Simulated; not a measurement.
# NaS2InSe, a composed functional: a self-consistent calculation at fixed positions

Program: an electronic-structure code (development build), plane waves with its own PAW datasets. The cell is a crystal's, with a point defect. It was generated, and needn't be a real material.

## Input

Lengths are in Å, energies in eV and positions fractional. Keys for the starting density, mixing and convergence are left out.

```yaml
crystal:
  lattice:
    - [4.025913, -0.003714, 0.013053]
    - [-2.016173, 3.483159, -0.010037]
    - [-1.991145, 1.155184, 7.053099]
  atoms:
    - { symbol: Na, position: [0.494184, 0.468123, 0.512256] }
    - { symbol: S, position: [0.374305, 0.820074, 0.80011] }
    - { symbol: S, position: [0.707361, 0.261166, 0.238544] }
    - { symbol: In, position: [0.961402, 0.990456, 0.995079] }
    - { symbol: Se, position: [0.048023, 0.897067, 0.315752] }
kpoints:
  mp_grid: { grid: [5, 5, 3], shift: [0.0, 0.0, 0.0] }
magnetization:
  spin_polarized: false
scf:
  occupations: { method: tetrahedron }
  lower_state_search: "off"
hamiltonian:
  pseudopotentials: { kind: paw }
  xc: { exchange: { rpbe: 0.47, b88: 0.53 }, correlation: pbe }
basis:
  ecutwfc: 420
```

## Result

- Free energy: -14387.8153 eV per cell, -2877.5631 eV per atom (its zero depends on the PAW datasets)
- Valence electrons: 50
- k-points at the start of the run: 38
- Spin: not polarised

Electrons near each atom are the smooth valence density's integral over a sphere (radii in Å: Na 1.40, S 1.32, In 1.40, Se 1.40). The spheres may overlap, only waves up to 11 Å⁻¹ are summed, and the values aren't ionic charges.

| Atom | Electrons |
|---|---|
| Na 1 | 8.44 |
| S 2 | 5.36 |
| S 3 | 5.53 |
| In 4 | 11.69 |
| Se 5 | 15.51 |

Long-wave Fourier components of the smooth valence density, as its integral over the cell times exp(-iG·r), in electrons:

| h k l | d, Å | Re | Im |
|---|---|---|---|
| 0 0 1 | 7.061 | -0.72 | -12.7 |
| 0 0 2 | 3.530 | 1.31 | 9.79 |
| 1 0 0 | 3.439 | 9.12 | -1.02 |
| 1 -1 -1 | 3.438 | 8.21 | 12.2 |
| 0 1 0 | 3.436 | 12.0 | 5.95 |
| 1 -1 0 | 3.320 | 15.8 | -9.01 |
| 0 1 1 | 3.305 | 12.3 | -7.48 |
| 1 0 -1 | 3.304 | 7.77 | 14.8 |
| 1 0 1 | 2.916 | 10.1 | -7.80 |
| 0 1 -1 | 2.912 | 9.25 | 6.52 |
| 1 -1 -2 | 2.904 | 8.06 | 3.24 |
| 1 -1 1 | 2.701 | -11.6 | 1.10 |
| 0 1 2 | 2.687 | -11.5 | 3.41 |
| 1 0 -2 | 2.684 | -7.63 | -4.96 |

This state isn't known to be the ground state.
